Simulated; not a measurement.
# P8Mg2Ba2I2F2, PBE: a self-consistent calculation at fixed positions

Program: an electronic-structure code (development build), plane waves with its own PAW datasets. The cell is a stack of two films. It was generated, and needn't be a real material.

## Input

Lengths are in Å, energies in eV and positions fractional. Keys for the starting density, mixing and convergence are left out.

```yaml
crystal:
  lattice:
    - [4.924333, 0.004514, -0.034663]
    - [0.576621, 7.79174, -0.006452]
    - [-0.071794, -0.003219, 10.38986]
  atoms:
    - { symbol: P, position: [0.959891, 0.728997, 0.132436] }
    - { symbol: P, position: [0.475441, 0.74971, 0.379776] }
    - { symbol: P, position: [0.482213, 0.224563, 0.324483] }
    - { symbol: P, position: [0.938879, 0.237232, 0.075375] }
    - { symbol: P, position: [0.116028, 0.394696, 0.421908] }
    - { symbol: P, position: [0.321359, 0.092623, 0.176949] }
    - { symbol: P, position: [0.27671, 0.585709, 0.036204] }
    - { symbol: P, position: [0.079702, 0.870099, 0.280085] }
    - { symbol: Mg, position: [0.725361, 0.992147, 0.476757] }
    - { symbol: Mg, position: [0.722663, 0.478708, 0.225124] }
    - { symbol: Ba, position: [0.708683, 0.793191, 0.869797] }
    - { symbol: Ba, position: [0.216, 0.46741, 0.651901] }
    - { symbol: I, position: [0.707642, 0.292677, 0.884378] }
    - { symbol: I, position: [0.224531, 0.982187, 0.652856] }
    - { symbol: F, position: [0.714946, 0.623898, 0.659359] }
    - { symbol: F, position: [0.192409, 0.640382, 0.871444] }
kpoints:
  mp_grid: { grid: [4, 3, 2], shift: [0.5, 0.0, 0.0] }
magnetization:
  spin_polarized: false
scf:
  occupations: { method: fermi_dirac }
  lower_state_search: "off"
hamiltonian:
  pseudopotentials: { kind: paw }
  xc: pbe
basis:
  ecutwfc: 420
```

## Result

- Free energy: -38438.0209 eV per cell, -2402.3763 eV per atom (its zero depends on the PAW datasets)
- Energy extrapolated to zero smearing: -38437.9109 eV per cell
- Valence electrons: 128
- k-points at the start of the run: 12
- Spin: not polarised

Electrons near each atom are the smooth valence density's integral over a sphere (radii in Å: P 1.39, Mg 1.40, Ba 1.40, I 1.40, F 0.96). The spheres may overlap, only waves up to 11 Å⁻¹ are summed, and the values aren't ionic charges.

| Atom | Electrons |
|---|---|
| P 1 | 5.08 |
| P 2 | 4.30 |
| P 3 | 4.74 |
| P 4 | 4.55 |
| P 5 | 4.45 |
| P 6 | 4.67 |
| P 7 | 4.85 |
| P 8 | 4.77 |
| Mg 9 | 8.83 |
| Mg 10 | 8.95 |
| Ba 11 | 7.38 |
| Ba 12 | 7.50 |
| I 13 | 15.23 |
| I 14 | 15.14 |
| F 15 | 6.67 |
| F 16 | 6.75 |

Long-wave Fourier components of the smooth valence density, as its integral over the cell times exp(-iG·r), in electrons:

| h k l | d, Å | Re | Im |
|---|---|---|---|
| 0 0 1 | 10.389 | 0.08 | 12.9 |
| 0 1 0 | 7.791 | -3.84 | 2.54 |
| 0 1 -1 | 6.235 | -12.0 | -6.59 |
| 0 1 1 | 6.231 | -20.2 | -3.19 |
| 0 0 2 | 5.194 | -9.15 | 1.23 |
| 1 0 0 | 4.910 | -0.41 | 7.44 |
| 1 0 -1 | 4.463 | -3.49 | 9.85 |
| 1 0 1 | 4.416 | 8.35 | 10.2 |
| 0 1 -2 | 4.323 | 0.85 | 1.97 |
| 0 1 2 | 4.321 | 13.3 | -8.67 |
| 1 1 0 | 4.301 | 7.77 | -5.39 |
| 1 -1 0 | 4.021 | -8.25 | -12.4 |
| 1 1 -1 | 3.992 | 12.3 | -0.53 |
| 1 1 1 | 3.957 | 15.6 | 7.18 |

This state isn't known to be the ground state.
